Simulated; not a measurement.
# Eu6GeS8, PBE: a self-consistent calculation at fixed positions

Program: an electronic-structure code (development build), plane waves with its own PAW datasets. The cell is a crystal's, with a point defect. It was generated, and needn't be a real material.

## Input

Lengths are in Å, energies in eV and positions fractional. Keys for the starting density, mixing and convergence are left out.

```yaml
crystal:
  lattice:
    - [-6.66756, 0.173984, 8.299482]
    - [3.468943, -3.513305, 4.190706]
    - [3.369108, 3.487618, 4.253762]
  atoms:
    - { symbol: Eu, position: [0.002729, 0.99977, 0.997707] }
    - { symbol: Eu, position: [0.498039, 0.493436, 0.510516] }
    - { symbol: Ge, position: [0.754068, 0.746346, 0.761692] }
    - { symbol: S, position: [0.420006, 0.4421, 0.032381] }
    - { symbol: S, position: [0.927208, 0.935677, 0.52914] }
    - { symbol: S, position: [0.263443, 0.876765, 0.266474] }
    - { symbol: S, position: [0.767332, 0.374758, 0.761416] }
    - { symbol: S, position: [0.234938, 0.222015, 0.64167] }
    - { symbol: S, position: [0.7402, 0.742765, 0.121557] }
    - { symbol: S, position: [0.061306, 0.470713, 0.060477] }
    - { symbol: S, position: [0.562077, 0.954889, 0.566114] }
    - { symbol: Eu, position: [0.124003, 0.616664, 0.637679] }
    - { symbol: Eu, position: [0.628224, 0.137879, 0.120773] }
    - { symbol: Eu, position: [0.370661, 0.877259, 0.882569] }
    - { symbol: Eu, position: [0.872283, 0.37209, 0.38326] }
kpoints:
  mp_grid: { grid: [2, 3, 3], shift: [0.0, 0.5, 0.5] }
magnetization:
  spin_polarized: false
scf:
  occupations: { method: fermi_dirac }
  lower_state_search: "off"
hamiltonian:
  pseudopotentials: { kind: paw }
  xc: pbe
basis:
  ecutwfc: 420
```

## Result

- Free energy: -64089.3895 eV per cell, -4272.6260 eV per atom (its zero depends on the PAW datasets)
- Energy extrapolated to zero smearing: -64086.8632 eV per cell
- Valence electrons: 164
- k-points at the start of the run: 10
- Spin: not polarised

Electrons near each atom are the smooth valence density's integral over a sphere (radii in Å: Eu 1.40, Ge 1.40, S 1.32). The spheres may overlap, only waves up to 11 Å⁻¹ are summed, and the values aren't ionic charges.

| Atom | Electrons |
|---|---|
| Eu 1 | 14.64 |
| Eu 2 | 14.63 |
| Ge 3 | 13.01 |
| S 4 | 5.30 |
| S 5 | 5.46 |
| S 6 | 5.35 |
| S 7 | 5.53 |
| S 8 | 5.36 |
| S 9 | 5.46 |
| S 10 | 5.40 |
| S 11 | 5.43 |
| Eu 12 | 14.93 |
| Eu 13 | 14.93 |
| Eu 14 | 14.99 |
| Eu 15 | 15.00 |

Long-wave Fourier components of the smooth valence density, as its integral over the cell times exp(-iG·r), in electrons:

| h k l | d, Å | Re | Im |
|---|---|---|---|
| 1 0 0 | 10.400 | 1.20 | 12.7 |
| 0 1 0 | 5.874 | -0.88 | 10.6 |
| 0 0 1 | 5.813 | 2.44 | 14.8 |
| 1 0 1 | 5.418 | 10.1 | -0.37 |
| 1 1 0 | 5.321 | 9.79 | -0.04 |
| 0 1 1 | 5.309 | 8.82 | 0.09 |
| 2 0 0 | 5.200 | 6.85 | 1.92 |
| 1 1 1 | 5.196 | -0.30 | -12.0 |
| 1 -1 0 | 4.931 | -11.0 | -1.87 |
| 1 0 -1 | 4.788 | -10.5 | -1.28 |
| 1 -1 -1 | 4.369 | 0.12 | -12.4 |
| 2 0 1 | 4.187 | -1.19 | -11.2 |
| 2 1 1 | 4.185 | -30.0 | -0.51 |
| 2 1 0 | 4.077 | -2.22 | -10.4 |

This state isn't known to be the ground state.
